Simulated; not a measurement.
# Pd3LuB, PBE: a self-consistent calculation at fixed positions

Program: an electronic-structure code (development build), plane waves with its own PAW datasets. The cell matches entry 1511229 of the Crystallography Open Database, at 1.038 times its volume per atom.

## Input

Lengths are in Å, energies in eV and positions fractional. Keys for the starting density, mixing and convergence are left out.

```yaml
crystal:
  lattice:
    - [4.141806, 0.0, 0.0]
    - [0.0, 4.141806, 0.0]
    - [0.0, 0.0, 4.141806]
  atoms:
    - { symbol: Pd, position: [0.0, 0.5, 0.5] }
    - { symbol: Pd, position: [0.5, 0.0, 0.5] }
    - { symbol: Pd, position: [0.5, 0.5, 0.0] }
    - { symbol: Lu, position: [0.0, 0.0, 0.0] }
    - { symbol: B, position: [0.5, 0.5, 0.5] }
kpoints:
  mp_grid: { grid: [4, 4, 4], shift: [0.0, 0.0, 0.0] }
magnetization:
  spin_polarized: false
scf:
  occupations: { method: fermi_dirac }
  lower_state_search: "off"
hamiltonian:
  pseudopotentials: { kind: paw }
  xc: pbe
basis:
  ecutwfc: 420
```

## Result

- Free energy: -35809.6333 eV per cell, -7161.9267 eV per atom (its zero depends on the PAW datasets)
- Energy extrapolated to zero smearing: -35809.5725 eV per cell
- Valence electrons: 82
- k-points at the start of the run: 10
- Spin: not polarised

Electrons near each atom are the smooth valence density's integral over a sphere (radii in Å: Pd 1.40, Lu 1.40, B 1.15). The spheres may overlap, only waves up to 11 Å⁻¹ are summed, and the values aren't ionic charges.

| Atom | Electrons |
|---|---|
| Pd 1 | 17.69 |
| Pd 2 | 17.69 |
| Pd 3 | 17.69 |
| Lu 4 | 22.92 |
| B 5 | 3.45 |

Long-wave Fourier components of the smooth valence density, as its integral over the cell times exp(-iG·r), in electrons:

| h k l | d, Å | Re | Im |
|---|---|---|---|
| 0 0 1 | 4.142 | 3.86 | 0.00 |
| 0 1 0 | 4.142 | 3.86 | 0.00 |
| 1 0 0 | 4.142 | 3.86 | 0.00 |
| 0 1 1 | 2.929 | 6.77 | 0.00 |
| 0 1 -1 | 2.929 | 6.77 | 0.00 |
| 1 0 1 | 2.929 | 6.77 | 0.00 |
| 1 0 -1 | 2.929 | 6.77 | 0.00 |
| 1 1 0 | 2.929 | 6.77 | 0.00 |
| 1 -1 0 | 2.929 | 6.77 | 0.00 |
| 1 1 1 | 2.391 | 41.8 | 0.00 |
| 1 1 -1 | 2.391 | 41.8 | 0.00 |
| 1 -1 1 | 2.391 | 41.8 | 0.00 |
| 1 -1 -1 | 2.391 | 41.8 | 0.00 |
| 0 0 2 | 2.071 | 36.8 | 0.00 |

This state isn't known to be the ground state.
